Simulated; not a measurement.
# Ir2LiO6Ag3, PBE: a self-consistent calculation at fixed positions

Program: an electronic-structure code (development build), plane waves with its own PAW datasets. The cell is strained, with displaced atoms. It was generated, and needn't be a real material.

## Input

Lengths are in Å, energies in eV and positions fractional. Keys for the starting density, mixing and convergence are left out.

```yaml
crystal:
  lattice:
    - [2.651302, 4.693661, 0.046323]
    - [2.691159, -4.716689, -0.034768]
    - [1.804883, -0.063219, -6.293081]
  atoms:
    - { symbol: Ir, position: [0.332546, 0.674085, 0.999475] }
    - { symbol: Ir, position: [0.659697, 0.327721, 0.003379] }
    - { symbol: Li, position: [0.994925, 0.996052, 0.001635] }
    - { symbol: O, position: [0.412488, 0.410083, 0.806842] }
    - { symbol: O, position: [0.598246, 0.592575, 0.184458] }
    - { symbol: O, position: [0.729486, 0.05934, 0.827641] }
    - { symbol: O, position: [0.932698, 0.260532, 0.161464] }
    - { symbol: O, position: [0.268983, 0.936969, 0.157214] }
    - { symbol: O, position: [0.060254, 0.728438, 0.836887] }
    - { symbol: Ag, position: [0.8296, 0.169003, 0.502066] }
    - { symbol: Ag, position: [0.159307, 0.815832, 0.502741] }
    - { symbol: Ag, position: [0.50088, 0.503196, 0.499589] }
kpoints:
  mp_grid: { grid: [4, 4, 3], shift: [0.0, 0.0, 0.0] }
magnetization:
  spin_polarized: false
scf:
  occupations: { method: fermi_dirac }
  lower_state_search: "off"
hamiltonian:
  pseudopotentials: { kind: paw }
  xc: pbe
basis:
  ecutwfc: 420
```

## Result

- Free energy: -50243.8531 eV per cell, -4186.9878 eV per atom (its zero depends on the PAW datasets)
- Energy extrapolated to zero smearing: -50243.7022 eV per cell
- Valence electrons: 130
- k-points at the start of the run: 26
- Spin: not polarised

Electrons near each atom are the smooth valence density's integral over a sphere (radii in Å: Ir 1.40, Li 1.40, O 0.95, Ag 1.40). The spheres may overlap, only waves up to 11 Å⁻¹ are summed, and the values aren't ionic charges.

| Atom | Electrons |
|---|---|
| Ir 1 | 16.01 |
| Ir 2 | 16.00 |
| Li 3 | 3.44 |
| O 4 | 5.63 |
| O 5 | 5.63 |
| O 6 | 5.62 |
| O 7 | 5.62 |
| O 8 | 5.65 |
| O 9 | 5.64 |
| Ag 10 | 18.07 |
| Ag 11 | 18.01 |
| Ag 12 | 18.32 |

Long-wave Fourier components of the smooth valence density, as its integral over the cell times exp(-iG·r), in electrons:

| h k l | d, Å | Re | Im |
|---|---|---|---|
| 0 0 1 | 6.296 | -3.35 | 0.61 |
| 1 -1 0 | 4.705 | -12.4 | -0.11 |
| 0 1 0 | 4.516 | -11.6 | 1.25 |
| 1 0 0 | 4.503 | -11.2 | 0.90 |
| 0 1 1 | 4.198 | -7.18 | -0.35 |
| 1 0 1 | 4.145 | -9.58 | -0.77 |
| 1 -1 -1 | 3.801 | -9.69 | -0.85 |
| 1 -1 1 | 3.738 | -10.2 | -1.37 |
| 1 0 -1 | 3.318 | -8.48 | -0.90 |
| 0 1 -1 | 3.301 | -4.91 | -0.59 |
| 0 0 2 | 3.148 | 46.5 | -1.94 |
| 0 1 2 | 2.950 | -8.51 | 0.58 |
| 1 0 2 | 2.916 | -6.45 | -0.51 |
| 1 -2 0 | 2.681 | -35.0 | 2.12 |

This state isn't known to be the ground state.
